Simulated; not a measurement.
# LaBr, HSE06: a self-consistent calculation at fixed positions

Program: an electronic-structure code (development build), plane waves with its own PAW datasets. The cell is a known structure type with other elements put in, at an estimated volume. It was generated, and needn't be a real material.

## Input

Lengths are in Å, energies in eV and positions fractional. Keys for the starting density, mixing and convergence are left out.

```yaml
crystal:
  lattice:
    - [0.0, 3.177523, 3.177523]
    - [3.177523, 0.0, 3.177523]
    - [3.177523, 3.177523, 0.0]
  atoms:
    - { symbol: La, position: [0.0, 0.0, 0.0] }
    - { symbol: Br, position: [0.5, 0.5, 0.5] }
kpoints:
  mp_grid: { grid: [3, 3, 3], shift: [0, 0, 0] }
magnetization:
  spin_polarized: false
scf:
  occupations: { method: gaussian, width: 0.0592 }
hamiltonian:
  pseudopotentials: { kind: paw }
  xc: hse06
basis:
  ecutwfc: 420
```

## Result

The hybrid ran on the mesh above. Its free energy and density were then corrected to a 5×5×5 mesh, by adding the change that a PBE run showed between the two meshes.

- Free energy: -9041.9020 eV per cell, -4520.9510 eV per atom (its zero depends on the PAW datasets)
- Valence electrons: 18
- k-points at the start of the run: 4
- Spin: not polarised

Electrons near each atom are the smooth valence density's integral over a sphere (radii in Å: La 1.40, Br 1.40). The spheres may overlap, only waves up to 11 Å⁻¹ are summed, and the values aren't ionic charges.

| Atom | Electrons |
|---|---|
| La 1 | 8.15 |
| Br 2 | 6.15 |

Long-wave Fourier components of the smooth valence density, as its integral over the cell times exp(-iG·r), in electrons:

| h k l | d, Å | Re | Im |
|---|---|---|---|
| 0 0 1 | 3.669 | 1.47 | 0.00 |
| 0 1 0 | 3.669 | 1.47 | 0.00 |
| 1 0 0 | 3.669 | 1.47 | 0.00 |
| 1 1 1 | 3.669 | 1.47 | 0.00 |
| 0 1 1 | 3.178 | 7.37 | 0.00 |
| 1 0 1 | 3.178 | 7.37 | 0.00 |
| 1 1 0 | 3.178 | 7.37 | 0.00 |
| 0 1 -1 | 2.247 | 3.42 | 0.00 |
| 1 0 -1 | 2.247 | 3.42 | 0.00 |
| 1 1 2 | 2.247 | 3.42 | 0.00 |
| 1 -1 0 | 2.247 | 3.42 | 0.00 |
| 1 2 1 | 2.247 | 3.42 | 0.00 |
| 2 1 1 | 2.247 | 3.42 | 0.00 |
| 0 1 2 | 1.916 | 0.62 | 0.00 |

This state isn't known to be the ground state.
